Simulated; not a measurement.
# NpO2, r2SCAN: a self-consistent calculation at fixed positions

Program: an electronic-structure code (development build), plane waves with its own PAW datasets. The cell is a known structure type with other elements put in, at an estimated volume. It was generated, and needn't be a real material.

## Input

Lengths are in Å, energies in eV and positions fractional. Keys for the starting density, mixing and convergence are left out.

```yaml
crystal:
  lattice:
    - [0.0, 2.73148974, 2.73148974]
    - [2.73148974, 0.0, 2.73148974]
    - [2.73148974, 2.73148974, 0.0]
  atoms:
    - { symbol: Np, position: [0.0, 0.0, 0.0], spin: 3.0 }
    - { symbol: O, position: [0.25, 0.25, 0.25] }
    - { symbol: O, position: [0.75, 0.75, 0.75] }
kpoints:
  mp_grid: { grid: [6, 6, 6], shift: [0.0, 0.0, 0.0] }
magnetization:
  spin_polarized: true
scf:
  occupations: { method: fermi_dirac, width: 0.0469 }
hamiltonian:
  pseudopotentials: { kind: paw }
  xc: r2scan
basis:
  ecutwfc: 500
```

## Result

- Free energy: -15715.0857 eV per cell, -5238.3619 eV per atom (its zero depends on the PAW datasets)
- Energy extrapolated to zero smearing: -15715.0857 eV per cell
- Valence electrons: 27
- k-points at the start of the run: 112 (the crystal's symmetry wasn't imposed)
- Spin: collinear
- Total spin moment of the cell: about 3.0 μB

Electrons near each atom are the smooth valence density's integral over a sphere (radii in Å: Np 1.40, O 0.95). The spheres may overlap, only waves up to 11 Å⁻¹ are summed, and the values aren't ionic charges. The spin moments are the program's own, from other spheres that don't overlap.

| Atom | Electrons | Spin moment, μB |
|---|---|---|
| Np 1 | 12.03 | 2.70 |
| O 2 | 5.75 | -0.02 |
| O 3 | 5.75 | -0.02 |

Long-wave Fourier components of the smooth valence density, as the integral over the cell of the density times exp(-iG·r), in electrons:

| h k l | d, Å | Re | Im |
|---|---|---|---|
| 0 0 1 | 3.154 | 6.99 | 0.00 |
| 0 1 0 | 3.154 | 6.99 | 0.00 |
| 1 0 0 | 3.154 | 6.99 | 0.00 |
| 1 1 1 | 3.154 | 6.99 | 0.00 |
| 0 1 1 | 2.732 | -2.92 | 0.00 |
| 1 0 1 | 2.732 | -2.92 | 0.00 |
| 1 1 0 | 2.732 | -2.92 | 0.00 |
| 0 1 -1 | 1.931 | 8.39 | 0.00 |
| 1 0 -1 | 1.931 | 8.39 | 0.00 |
| 1 1 2 | 1.931 | 8.39 | 0.00 |
| 1 2 1 | 1.931 | 8.39 | 0.00 |
| 1 -1 0 | 1.931 | 8.39 | 0.00 |
| 2 1 1 | 1.931 | 8.39 | 0.00 |
| 0 1 2 | 1.647 | 1.41 | 0.00 |

This state isn't known to be the ground state. An open f shell has many self-consistent states, and a run often ends in a higher one.
